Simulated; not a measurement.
# Pd6Cm2, PBE: a self-consistent calculation at fixed positions

Program: an electronic-structure code (development build), plane waves with its own PAW datasets. The cell is strained, with displaced atoms. It was generated, and needn't be a real material.

## Input

Lengths are in Å, energies in eV and positions fractional. Keys for the starting density, mixing and convergence are left out.

```yaml
crystal:
  lattice:
    - [4.152434, -0.059388, -4.051936]
    - [-0.025945, 4.119579, 0.033442]
    - [4.101761, 0.007497, 4.001263]
  atoms:
    - { symbol: Pd, position: [0.247165, 0.491336, 0.761259] }
    - { symbol: Pd, position: [0.756885, 0.511436, 0.261114] }
    - { symbol: Pd, position: [0.957776, 0.982329, 0.548915] }
    - { symbol: Pd, position: [0.473467, 0.99688, 0.991968] }
    - { symbol: Pd, position: [0.239144, 0.466941, 0.319511] }
    - { symbol: Pd, position: [0.678179, 0.436638, 0.748774] }
    - { symbol: Cm, position: [0.959297, 0.995253, 0.954443] }
    - { symbol: Cm, position: [0.427479, 0.993839, 0.536674] }
kpoints:
  mp_grid: { grid: [3, 5, 3], shift: [0.5, 0.5, 0.0] }
magnetization:
  spin_polarized: false
scf:
  occupations: { method: fermi_dirac }
  lower_state_search: "off"
hamiltonian:
  pseudopotentials: { kind: paw }
  xc: pbe
basis:
  ecutwfc: 420
```

## Result

- Free energy: -74219.5946 eV per cell, -9277.4493 eV per atom (its zero depends on the PAW datasets)
- Energy extrapolated to zero smearing: -74218.8892 eV per cell
- Valence electrons: 144
- k-points at the start of the run: 23
- Spin: not polarised

Electrons near each atom are the smooth valence density's integral over a sphere (radii in Å: Pd 1.40, Cm 1.40). The spheres may overlap, only waves up to 11 Å⁻¹ are summed, and the values aren't ionic charges.

| Atom | Electrons |
|---|---|
| Pd 1 | 17.66 |
| Pd 2 | 17.23 |
| Pd 3 | 17.61 |
| Pd 4 | 17.43 |
| Pd 5 | 17.41 |
| Pd 6 | 17.57 |
| Cm 7 | 15.86 |
| Cm 8 | 15.94 |

Long-wave Fourier components of the smooth valence density, as its integral over the cell times exp(-iG·r), in electrons:

| h k l | d, Å | Re | Im |
|---|---|---|---|
| 1 0 0 | 5.799 | -4.21 | -2.80 |
| 0 0 1 | 5.728 | -6.30 | 14.6 |
| 1 0 1 | 4.127 | -2.69 | 3.34 |
| 0 1 0 | 4.119 | -1.94 | -5.48 |
| 1 0 -1 | 4.026 | -6.87 | 9.43 |
| 1 -1 0 | 3.391 | 3.89 | -2.02 |
| 0 1 1 | 3.349 | 9.35 | 9.40 |
| 0 1 -1 | 3.340 | 2.30 | -9.66 |
| 1 1 0 | 3.326 | 3.83 | 4.06 |
| 1 -1 1 | 2.933 | -6.89 | 2.00 |
| 1 -1 -1 | 2.903 | -4.30 | -3.40 |
| 2 0 0 | 2.900 | -6.62 | 11.5 |
| 1 1 1 | 2.897 | -9.42 | 12.8 |
| 0 0 2 | 2.864 | -4.45 | 7.09 |

This state isn't known to be the ground state.
